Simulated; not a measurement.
# S6P2Hg2, r2SCAN: a self-consistent calculation at fixed positions

Program: an electronic-structure code (development build), plane waves with its own PAW datasets. The cell matches entry 1537461 of the Crystallography Open Database, at 1.049 times its volume per atom.

## Input

Lengths are in Å, energies in eV and positions fractional. Keys for the starting density, mixing and convergence are left out.

```yaml
crystal:
  lattice:
    - [6.3533597, 0.0, 0.0]
    - [-3.09966111, 5.55756379, 0.0]
    - [-1.95834285, -1.98917473, 6.68190115]
  atoms:
    - { symbol: S, position: [0.0761, 0.3345, 0.1901] }
    - { symbol: S, position: [0.9239, 0.6655, 0.8099] }
    - { symbol: S, position: [0.2883, 0.2543, 0.7368] }
    - { symbol: S, position: [0.7117, 0.7457, 0.2632] }
    - { symbol: S, position: [0.5024, 0.1401, 0.2804] }
    - { symbol: S, position: [0.4976, 0.8599, 0.7196] }
    - { symbol: P, position: [0.4546, 0.4375, 0.3312] }
    - { symbol: P, position: [0.5454, 0.5625, 0.6688] }
    - { symbol: Hg, position: [0.8822, 0.2511, 0.661] }
    - { symbol: Hg, position: [0.1178, 0.7489, 0.339] }
kpoints:
  mp_grid: { grid: [4, 4, 3], shift: [0.0, 0.0, 0.0] }
magnetization:
  spin_polarized: false
scf:
  occupations: { method: gaussian, width: 0.0265 }
  lower_state_search: "off"
hamiltonian:
  pseudopotentials: { kind: paw }
  xc: r2scan
basis:
  ecutwfc: 500
```

## Result

- Free energy: -34611.5456 eV per cell, -3461.1546 eV per atom (its zero depends on the PAW datasets)
- Energy extrapolated to zero smearing: -34611.5456 eV per cell
- Valence electrons: 86
- k-points at the start of the run: 26
- Spin: not polarised

Electrons near each atom are the smooth valence density's integral over a sphere (radii in Å: S 1.32, P 1.39, Hg 1.40). The spheres may overlap, only waves up to 11 Å⁻¹ are summed, and the values aren't ionic charges.

| Atom | Electrons |
|---|---|
| S 1 | 5.37 |
| S 2 | 5.37 |
| S 3 | 5.39 |
| S 4 | 5.39 |
| S 5 | 5.36 |
| S 6 | 5.36 |
| P 7 | 5.27 |
| P 8 | 5.27 |
| Hg 9 | 18.50 |
| Hg 10 | 18.50 |

Long-wave Fourier components of the smooth valence density, as the integral over the cell of the density times exp(-iG·r), in electrons:

| h k l | d, Å | Re | Im |
|---|---|---|---|
| 0 0 1 | 6.682 | -21.8 | 0.00 |
| 1 -1 0 | 5.454 | -13.5 | 0.00 |
| 0 1 0 | 5.327 | -5.69 | 0.00 |
| 1 0 0 | 5.150 | 15.1 | 0.00 |
| 1 0 -1 | 5.098 | 10.5 | 0.00 |
| 0 1 -1 | 4.902 | -20.4 | 0.00 |
| 1 -1 -1 | 4.454 | 25.7 | 0.00 |
| 1 -1 1 | 4.029 | -7.80 | 0.00 |
| 0 1 1 | 3.684 | 18.9 | 0.00 |
| 1 0 1 | 3.498 | -18.9 | 0.00 |
| 1 0 -2 | 3.450 | -18.3 | 0.00 |
| 0 0 2 | 3.341 | -29.7 | 0.00 |
| 0 1 -2 | 3.283 | 26.3 | 0.00 |
| 1 1 -1 | 3.211 | -30.1 | 0.00 |

This state isn't known to be the ground state.
